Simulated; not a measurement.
# O8P2Br2Sn4, r2SCAN: a self-consistent calculation at fixed positions

Program: an electronic-structure code (development build), plane waves with its own PAW datasets. The cell is a known structure type with other elements put in, at an estimated volume. It was generated, and needn't be a real material.

## Input

Lengths are in Å, energies in eV and positions fractional. Keys for the starting density, mixing and convergence are left out.

```yaml
crystal:
  lattice:
    - [-13.769817, 0.0, 0.0]
    - [0.0, 0.0, 4.827584]
    - [0.0, 4.416628, 2.413792]
  atoms:
    - { symbol: O, position: [0.838, 0.296, 0.6] }
    - { symbol: O, position: [0.162, 0.896, 0.4] }
    - { symbol: O, position: [0.662, 0.296, 0.6] }
    - { symbol: O, position: [0.338, 0.896, 0.4] }
    - { symbol: O, position: [0.75, 0.945, 0.074] }
    - { symbol: O, position: [0.25, 0.019, 0.926] }
    - { symbol: P, position: [0.75, 0.043, 0.73] }
    - { symbol: P, position: [0.25, 0.773, 0.27] }
    - { symbol: Br, position: [0.0, 0.5, 0.0] }
    - { symbol: Br, position: [0.5, 0.5, 0.0] }
    - { symbol: O, position: [0.75, 0.767, 0.652] }
    - { symbol: O, position: [0.25, 0.419, 0.348] }
    - { symbol: Sn, position: [0.8864, 0.8089, 0.3822] }
    - { symbol: Sn, position: [0.1136, 0.1911, 0.6178] }
    - { symbol: Sn, position: [0.6136, 0.8089, 0.3822] }
    - { symbol: Sn, position: [0.3864, 0.1911, 0.6178] }
kpoints:
  mp_grid: { grid: [2, 4, 4], shift: [0.5, 0.0, 0.5] }
magnetization:
  spin_polarized: false
scf:
  occupations: { method: cold, width: 0.0495 }
  lower_state_search: "off"
hamiltonian:
  pseudopotentials: { kind: paw }
  xc: r2scan
basis:
  ecutwfc: 500
```

## Result

- Free energy: -35811.8345 eV per cell, -2238.2397 eV per atom (its zero depends on the PAW datasets)
- Energy extrapolated to zero smearing: -35811.8345 eV per cell
- Valence electrons: 128
- k-points at the start of the run: 6
- Spin: not polarised

Electrons near each atom are the smooth valence density's integral over a sphere (radii in Å: O 0.95, P 1.39, Br 1.40, Sn 1.40). The spheres may overlap, only waves up to 11 Å⁻¹ are summed, and the values aren't ionic charges.

| Atom | Electrons |
|---|---|
| O 1 | 5.82 |
| O 2 | 5.82 |
| O 3 | 5.82 |
| O 4 | 5.82 |
| O 5 | 5.90 |
| O 6 | 5.90 |
| P 7 | 8.76 |
| P 8 | 8.76 |
| Br 9 | 6.08 |
| Br 10 | 6.08 |
| O 11 | 5.90 |
| O 12 | 5.90 |
| Sn 13 | 11.96 |
| Sn 14 | 11.96 |
| Sn 15 | 11.96 |
| Sn 16 | 11.96 |

Long-wave Fourier components of the smooth valence density, as its integral over the cell times exp(-iG·r), in electrons:

| h k l | d, Å | Re | Im |
|---|---|---|---|
| 2 0 0 | 6.885 | -21.9 | 0.00 |
| 0 0 1 | 4.417 | -35.7 | 0.00 |
| 0 1 0 | 4.236 | 20.0 | 1.79 |
| 0 1 1 | 4.236 | 20.0 | 1.79 |
| 1 0 1 | 4.206 | -1.69 | 0.00 |
| 1 0 -1 | 4.206 | 1.69 | 0.00 |
| 1 1 0 | 4.049 | -16.9 | -2.82 |
| 1 1 1 | 4.049 | 16.9 | 2.82 |
| 1 -1 0 | 4.049 | 16.9 | -2.82 |
| 1 -1 -1 | 4.049 | -16.9 | 2.82 |
| 2 0 1 | 3.717 | 8.49 | 0.00 |
| 2 0 -1 | 3.717 | 8.49 | 0.00 |
| 2 1 0 | 3.608 | -16.0 | -3.50 |
| 2 1 1 | 3.608 | -16.0 | -3.50 |

This state isn't known to be the ground state.
